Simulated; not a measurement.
# H3Cl15, PBE: a self-consistent calculation at fixed positions

Program: an electronic-structure code (development build), plane waves with its own PAW datasets. The cell is a slab in vacuum. It was generated, and needn't be a real material.

## Input

Lengths are in Å, energies in eV and positions fractional. Keys for the starting density, mixing and convergence are left out.

```yaml
crystal:
  lattice:
    - [8.621424, 0.0, 0.0]
    - [1.435442, -6.288773, 0.0]
    - [0.0, 0.0, 15.693867]
  atoms:
    - { symbol: H, position: [0.813186, 0.951286, 0.111539] }
    - { symbol: H, position: [0.515082, 0.822591, 0.289713] }
    - { symbol: H, position: [0.154754, 0.718774, 0.467972] }
    - { symbol: Cl, position: [0.986924, 0.017806, 0.005728] }
    - { symbol: Cl, position: [0.673389, 0.862835, 0.189935] }
    - { symbol: Cl, position: [0.33566, 0.778483, 0.371258] }
    - { symbol: Cl, position: [0.662916, 0.296503, 0.070338] }
    - { symbol: Cl, position: [0.345025, 0.185051, 0.246116] }
    - { symbol: Cl, position: [0.038589, 0.073121, 0.429534] }
    - { symbol: Cl, position: [0.370122, 0.704582, 0.172011] }
    - { symbol: Cl, position: [0.051113, 0.618327, 0.34125] }
    - { symbol: Cl, position: [0.746221, 0.51095, 0.527026] }
    - { symbol: Cl, position: [0.981662, 0.590518, 0.129129] }
    - { symbol: Cl, position: [0.6574, 0.506437, 0.29009] }
    - { symbol: Cl, position: [0.350017, 0.370715, 0.478804] }
    - { symbol: Cl, position: [0.298847, 0.175841, 0.016018] }
    - { symbol: Cl, position: [0.957145, 0.073807, 0.195443] }
    - { symbol: Cl, position: [0.65046, 0.975723, 0.382485] }
kpoints:
  mp_grid: { grid: [2, 3, 1], shift: [0.0, 0.0, 0.0] }
magnetization:
  spin_polarized: false
scf:
  occupations: { method: fermi_dirac }
  lower_state_search: "off"
hamiltonian:
  pseudopotentials: { kind: paw }
  xc: pbe
basis:
  ecutwfc: 420
```

## Result

- Free energy: -16223.7926 eV per cell, -901.3218 eV per atom (its zero depends on the PAW datasets)
- Energy extrapolated to zero smearing: -16223.0191 eV per cell
- Valence electrons: 108
- k-points at the start of the run: 4
- Spin: not polarised

Electrons near each atom are the smooth valence density's integral over a sphere (radii in Å: H 0.66, Cl 1.28). The spheres may overlap, only waves up to 11 Å⁻¹ are summed, and the values aren't ionic charges.

| Atom | Electrons |
|---|---|
| H 1 | 0.38 |
| H 2 | 0.37 |
| H 3 | 0.33 |
| Cl 4 | 5.84 |
| Cl 5 | 5.92 |
| Cl 6 | 5.87 |
| Cl 7 | 5.86 |
| Cl 8 | 5.85 |
| Cl 9 | 5.86 |
| Cl 10 | 5.86 |
| Cl 11 | 5.86 |
| Cl 12 | 5.84 |
| Cl 13 | 5.86 |
| Cl 14 | 5.89 |
| Cl 15 | 5.86 |
| Cl 16 | 5.83 |
| Cl 17 | 5.88 |
| Cl 18 | 5.88 |

Long-wave Fourier components of the smooth valence density, as its integral over the cell times exp(-iG·r), in electrons:

| h k l | d, Å | Re | Im |
|---|---|---|---|
| 0 0 1 | 15.694 | -2.59 | -60.5 |
| 1 0 0 | 8.405 | 0.45 | 0.92 |
| 0 0 2 | 7.847 | 5.27 | -1.04 |
| 1 0 1 | 7.410 | 6.05 | 3.88 |
| 1 0 -1 | 7.410 | 4.65 | -1.30 |
| 0 1 0 | 6.289 | 4.46 | -0.35 |
| 0 1 1 | 5.838 | 18.1 | -11.0 |
| 0 1 -1 | 5.838 | 2.25 | -2.45 |
| 1 0 2 | 5.736 | 15.2 | -4.36 |
| 1 0 -2 | 5.736 | -2.41 | -1.23 |
| 1 1 0 | 5.678 | 3.63 | -1.16 |
| 1 1 1 | 5.339 | 2.31 | 2.70 |
| 1 1 -1 | 5.339 | 0.51 | 2.23 |
| 0 0 3 | 5.231 | -2.70 | -10.1 |

This state isn't known to be the ground state.
